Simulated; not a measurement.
# KRe2Se2, HSE06: a self-consistent calculation at fixed positions

Program: an electronic-structure code (development build), plane waves with its own PAW datasets. The cell is a known structure type with other elements put in, then strained and with its atoms displaced. It was generated, and needn't be a real material.

## Input

Lengths are in Å, energies in eV and positions fractional. Keys for the starting density, mixing and convergence are left out.

```yaml
crystal:
  lattice:
    - [-2.795895, 2.816267, 0.004376]
    - [2.756639, -0.028556, 6.660256]
    - [2.881621, 2.901571, -0.063689]
  atoms:
    - { symbol: K, position: [0.415108, 0.992269, 0.478238] }
    - { symbol: Re, position: [0.216042, 0.482717, 0.254565] }
    - { symbol: Re, position: [0.72727, 0.50188, 0.758901] }
    - { symbol: Se, position: [0.102075, 0.284346, 0.777048] }
    - { symbol: Se, position: [0.828275, 0.747357, 0.09796] }
kpoints:
  mp_grid: { grid: [3, 2, 3], shift: [0, 0, 0] }
magnetization:
  spin_polarized: false
scf:
  occupations: { method: fermi_dirac }
hamiltonian:
  pseudopotentials: { kind: paw }
  xc: hse06
basis:
  ecutwfc: 420
```

## Result

The hybrid ran on the mesh above. Its free energy and density were then corrected to a 5×3×5 mesh, by adding the change that a PBE run showed between the two meshes.

- Free energy: -34216.6840 eV per cell, -6843.3368 eV per atom (its zero depends on the PAW datasets)
- Valence electrons: 71
- k-points at the start of the run: 10
- Spin: not polarised

Electrons near each atom are the smooth valence density's integral over a sphere (radii in Å: K 1.40, Re 1.40, Se 1.40). The spheres may overlap, only waves up to 11 Å⁻¹ are summed, and the values aren't ionic charges.

| Atom | Electrons |
|---|---|
| K 1 | 7.86 |
| Re 2 | 13.84 |
| Re 3 | 13.75 |
| Se 4 | 15.64 |
| Se 5 | 15.20 |

Long-wave Fourier components of the smooth valence density, as its integral over the cell times exp(-iG·r), in electrons:

| h k l | d, Å | Re | Im |
|---|---|---|---|
| 0 1 0 | 6.692 | -22.0 | -0.58 |
| 0 0 1 | 3.945 | 6.53 | 4.23 |
| 0 1 1 | 3.875 | 11.0 | 4.45 |
| 1 0 0 | 3.807 | 11.3 | 0.54 |
| 1 -1 0 | 3.802 | 11.1 | 2.47 |
| 0 2 0 | 3.346 | 1.38 | 6.80 |
| 0 1 -1 | 3.063 | -21.7 | 9.83 |
| 1 1 0 | 2.969 | -23.3 | -5.18 |
| 0 2 1 | 2.967 | -17.6 | -3.92 |
| 1 -2 0 | 2.962 | -21.7 | -9.25 |
| 1 0 1 | 2.857 | 5.46 | 13.0 |
| 1 -1 -1 | 2.837 | 9.94 | -2.58 |
| 1 -1 1 | 2.648 | 13.8 | 0.40 |
| 1 0 -1 | 2.635 | 12.1 | 5.82 |

This state isn't known to be the ground state.
